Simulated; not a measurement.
# LuSi2Ru2, PBE with spin-orbit coupling: a self-consistent calculation at fixed positions

Program: an electronic-structure code (development build), plane waves with its own PAW datasets. The cell matches entry 1538190 of the Crystallography Open Database, at 1.029 times its volume per atom.

## Input

Lengths are in Å, energies in eV and positions fractional. Keys for the starting density, mixing and convergence are left out.

```yaml
crystal:
  lattice:
    - [0.0, 4.175485, 0.0]
    - [4.175485, 0.0, 0.0]
    - [2.087742, 2.087742, -4.753744]
  atoms:
    - { symbol: Lu, position: [0.0, 0.0, 0.0] }
    - { symbol: Si, position: [0.378, 0.378, 0.244] }
    - { symbol: Si, position: [0.622, 0.622, 0.756] }
    - { symbol: Ru, position: [0.75, 0.25, 0.5], spin: 2, spin_axis: [0.37308, 0.37308, -0.84949] }
    - { symbol: Ru, position: [0.25, 0.75, 0.5], spin: 2, spin_axis: [0.37308, 0.37308, -0.84949] }
kpoints:
  mp_grid: { grid: [5, 5, 4], shift: [0.0, 0.0, 0.5] }
magnetization:
  noncollinear: true
  spin_orbit: true
scf:
  occupations: { method: fermi_dirac, width: 0.0105 }
hamiltonian:
  pseudopotentials: { kind: paw_fr }
  xc: pbe
basis:
  ecutwfc: 420
```

## Result

- Free energy: -27785.8583 eV per cell, -5557.1717 eV per atom (its zero depends on the PAW datasets)
- Energy extrapolated to zero smearing: -27785.8581 eV per cell
- Valence electrons: 65
- k-points at the start of the run: 30
- Spin: spinor wavefunctions, with every site's spin moment under 0.01 μB

Electrons near each atom are the smooth valence density's integral over a sphere (radii in Å: Lu 1.40, Si 1.40, Ru 1.40). The spheres may overlap, only waves up to 11 Å⁻¹ are summed, and the values aren't ionic charges.

| Atom | Electrons |
|---|---|
| Lu 1 | 22.80 |
| Si 2 | 3.96 |
| Si 3 | 3.96 |
| Ru 4 | 15.39 |
| Ru 5 | 15.39 |

Long-wave Fourier components of the smooth valence density, as its integral over the cell times exp(-iG·r), in electrons:

| h k l | d, Å | Re | Im |
|---|---|---|---|
| 0 0 1 | 4.754 | -4.84 | 0.00 |
| 0 1 0 | 3.823 | 16.7 | 0.00 |
| 1 0 0 | 3.823 | 16.7 | 0.00 |
| 0 1 1 | 3.823 | 16.7 | 0.00 |
| 1 0 1 | 3.823 | 16.7 | 0.00 |
| 0 1 -1 | 2.524 | 16.1 | 0.00 |
| 1 0 -1 | 2.524 | 16.1 | 0.00 |
| 0 1 2 | 2.524 | 16.1 | 0.00 |
| 1 0 2 | 2.524 | 16.1 | 0.00 |
| 1 1 0 | 2.508 | 31.2 | 0.00 |
| 1 -1 1 | 2.508 | 31.2 | 0.00 |
| 1 -1 -1 | 2.508 | 31.2 | 0.00 |
| 1 1 2 | 2.508 | 31.2 | 0.00 |
| 0 0 2 | 2.377 | 28.5 | 0.00 |

This state isn't known to be the ground state.
